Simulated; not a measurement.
# HAlF5, PBE: a self-consistent calculation at fixed positions

Program: an electronic-structure code (development build), plane waves with its own PAW datasets. The cell is a known structure type with other elements put in, at an estimated volume. It was generated, and needn't be a real material.

## Input

Lengths are in Å, energies in eV and positions fractional. Keys for the starting density, mixing and convergence are left out.

```yaml
crystal:
  lattice:
    - [0.0, 0.0, 3.431882]
    - [3.520028, -2.965483, 1.715941]
    - [3.520028, 2.965483, -1.715941]
  atoms:
    - { symbol: H, position: [0.0, 0.0, 0.0] }
    - { symbol: Al, position: [0.0, 0.5, 0.5] }
    - { symbol: F, position: [0.0, 0.74, 0.74] }
    - { symbol: F, position: [0.0, 0.26, 0.26] }
    - { symbol: F, position: [0.5, 0.5, 0.5] }
    - { symbol: F, position: [0.71, 0.79, 0.21] }
    - { symbol: F, position: [0.29, 0.21, 0.79] }
kpoints:
  mp_grid: { grid: [6, 4, 4], shift: [0.5, 0.0, 0.0] }
magnetization:
  spin_polarized: false
scf:
  occupations: { method: cold, width: 0.165 }
  lower_state_search: "off"
hamiltonian:
  pseudopotentials: { kind: paw }
  xc: pbe
basis:
  ecutwfc: 420
```

## Result

- Free energy: -4593.6279 eV per cell, -656.2326 eV per atom (its zero depends on the PAW datasets)
- Energy extrapolated to zero smearing: -4593.6347 eV per cell
- Valence electrons: 39
- k-points at the start of the run: 30
- Spin: not polarised

Electrons near each atom are the smooth valence density's integral over a sphere (radii in Å: H 0.66, Al 1.40, F 0.96). The spheres may overlap, only waves up to 11 Å⁻¹ are summed, and the values aren't ionic charges.

| Atom | Electrons |
|---|---|
| H 1 | 0.21 |
| Al 2 | 6.72 |
| F 3 | 6.67 |
| F 4 | 6.67 |
| F 5 | 6.87 |
| F 6 | 6.66 |
| F 7 | 6.66 |

Long-wave Fourier components of the smooth valence density, as its integral over the cell times exp(-iG·r), in electrons:

| h k l | d, Å | Re | Im |
|---|---|---|---|
| 0 0 1 | 4.536 | -4.68 | 0.00 |
| 0 1 0 | 4.536 | -4.68 | 0.00 |
| 0 1 1 | 3.520 | 7.07 | 0.00 |
| 1 0 -1 | 3.085 | -6.35 | 0.00 |
| 1 1 0 | 3.085 | -6.35 | 0.00 |
| 1 0 0 | 2.970 | 3.38 | 0.00 |
| 1 1 -1 | 2.970 | 3.38 | 0.00 |
| 0 1 -1 | 2.966 | 7.51 | 0.00 |
| 1 0 -2 | 2.270 | -15.4 | 0.00 |
| 1 1 1 | 2.270 | -15.4 | 0.00 |
| 1 2 0 | 2.270 | -15.4 | 0.00 |
| 1 -1 -1 | 2.270 | -15.4 | 0.00 |
| 0 0 2 | 2.268 | -12.0 | 0.00 |
| 0 2 0 | 2.268 | -12.0 | 0.00 |

This state isn't known to be the ground state.
